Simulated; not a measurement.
# Tm7, a composed functional: a self-consistent calculation at fixed positions

Program: an electronic-structure code (development build), plane waves with its own PAW datasets. The system is an isolated atom, molecule or cluster in a periodic box.

## Input

Lengths are in Å, energies in eV and positions fractional. Keys for the starting density, mixing and convergence are left out.

```yaml
crystal:
  lattice:
    - [16.20919, 0.0, 0.0]
    - [0.0, 16.20919, 0.0]
    - [0.0, 0.0, 16.20919]
  atoms:
    - { symbol: Tm, position: [0.5, 0.5, 0.5] }
    - { symbol: Tm, position: [0.707577336, 0.5, 0.5] }
    - { symbol: Tm, position: [0.5, 0.292422664, 0.5] }
    - { symbol: Tm, position: [0.292422664, 0.5, 0.5] }
    - { symbol: Tm, position: [0.5, 0.707577336, 0.5] }
    - { symbol: Tm, position: [0.5, 0.5, 0.292422664] }
    - { symbol: Tm, position: [0.5, 0.5, 0.707577336] }
kpoints:
  mp_grid: { grid: [1, 1, 1], shift: [0.0, 0.0, 0.0] }
magnetization:
  spin_polarized: false
scf:
  occupations: { method: fermi_dirac }
  lower_state_search: "off"
hamiltonian:
  pseudopotentials: { kind: paw }
  xc: { exchange: pbe, correlation: lyp }
basis:
  ecutwfc: 420
```

## Result

- Free energy: -90302.4161 eV per cell, -12900.3452 eV per atom (its zero depends on the PAW datasets)
- Energy extrapolated to zero smearing: -90301.0437 eV per cell
- Valence electrons: 161
- k-points at the start of the run: 1
- Spin: not polarised

Electrons near each atom are the smooth valence density's integral over a sphere (radii in Å: Tm 1.40). The spheres may overlap, only waves up to 11 Å⁻¹ are summed, and the values aren't ionic charges.

| Atom | Electrons |
|---|---|
| Tm 1 | 20.92 |
| Tm 2 | 20.79 |
| Tm 3 | 20.79 |
| Tm 4 | 20.79 |
| Tm 5 | 20.79 |
| Tm 6 | 20.79 |
| Tm 7 | 20.79 |

Long-wave Fourier components of the smooth valence density, as its integral over the cell times exp(-iG·r), in electrons:

| h k l | d, Å | Re | Im |
|---|---|---|---|
| 0 0 1 | 16.209 | -125 | 0.00 |
| 0 1 0 | 16.209 | -125 | 0.00 |
| 1 0 0 | 16.209 | -125 | 0.00 |
| 0 1 1 | 11.462 | 90.0 | 0.00 |
| 0 1 -1 | 11.462 | 90.0 | 0.00 |
| 1 0 1 | 11.462 | 90.0 | 0.00 |
| 1 0 -1 | 11.462 | 90.0 | 0.00 |
| 1 1 0 | 11.462 | 90.0 | 0.00 |
| 1 -1 0 | 11.462 | 90.0 | 0.00 |
| 1 1 1 | 9.358 | -56.4 | 0.00 |
| 1 1 -1 | 9.358 | -56.4 | 0.00 |
| 1 -1 1 | 9.358 | -56.4 | 0.00 |
| 1 -1 -1 | 9.358 | -56.4 | 0.00 |
| 0 0 2 | 8.105 | 70.4 | 0.00 |

This state isn't known to be the ground state.
